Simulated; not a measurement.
# Ir2Hg2, a composed functional: a self-consistent calculation at fixed positions

Program: an electronic-structure code (development build), plane waves with its own PAW datasets. The cell is a known structure type with other elements put in, then strained and with its atoms displaced. It was generated, and needn't be a real material.

## Input

Lengths are in Å, energies in eV and positions fractional. Keys for the starting density, mixing and convergence are left out.

```yaml
crystal:
  lattice:
    - [4.394227, -0.018551, -0.048941]
    - [-0.018551, 4.486452, -0.110374]
    - [-0.036416, -0.082126, 3.434814]
  atoms:
    - { symbol: Ir, position: [0.99739, 0.496845, 0.519776] }
    - { symbol: Ir, position: [0.502567, 0.98998, 0.511794] }
    - { symbol: Hg, position: [0.000172, 0.983024, 0.996927] }
    - { symbol: Hg, position: [0.500764, 0.497095, 0.011099] }
kpoints:
  mp_grid: { grid: [4, 4, 5], shift: [0.0, 0.5, 0.0] }
magnetization:
  spin_polarized: false
scf:
  occupations: { method: methfessel_paxton, width: 0.1098 }
  lower_state_search: "off"
hamiltonian:
  pseudopotentials: { kind: paw }
  xc: { exchange: slater, correlation: pbe }
basis:
  ecutwfc: 420
```

## Result

- Free energy: -50001.7076 eV per cell, -12500.4269 eV per atom (its zero depends on the PAW datasets)
- Energy extrapolated to zero smearing: -50001.7071 eV per cell
- Valence electrons: 74
- k-points at the start of the run: 40
- Spin: not polarised

Electrons near each atom are the smooth valence density's integral over a sphere (radii in Å: Ir 1.40, Hg 1.40). The spheres may overlap, only waves up to 11 Å⁻¹ are summed, and the values aren't ionic charges.

| Atom | Electrons |
|---|---|
| Ir 1 | 15.79 |
| Ir 2 | 15.79 |
| Hg 3 | 18.82 |
| Hg 4 | 18.81 |

Long-wave Fourier components of the smooth valence density, as its integral over the cell times exp(-iG·r), in electrons:

| h k l | d, Å | Re | Im |
|---|---|---|---|
| 0 1 0 | 4.482 | -0.11 | 1.97 |
| 1 0 0 | 4.393 | 0.00 | 0.48 |
| 0 0 1 | 3.431 | 5.28 | 1.52 |
| 1 -1 0 | 3.152 | 5.09 | -0.84 |
| 1 1 0 | 3.123 | 5.07 | 0.68 |
| 0 1 -1 | 2.791 | -0.01 | 0.05 |
| 1 0 -1 | 2.733 | 0.10 | -1.72 |
| 1 0 1 | 2.676 | 0.04 | 1.19 |
| 0 1 1 | 2.663 | -0.12 | 1.15 |
| 1 1 -1 | 2.369 | 34.2 | 3.74 |
| 1 -1 1 | 2.343 | 33.7 | -3.79 |
| 1 -1 -1 | 2.300 | 32.9 | 0.07 |
| 1 1 1 | 2.255 | 32.0 | -0.17 |
| 0 2 0 | 2.241 | 31.6 | 3.39 |

This state isn't known to be the ground state.
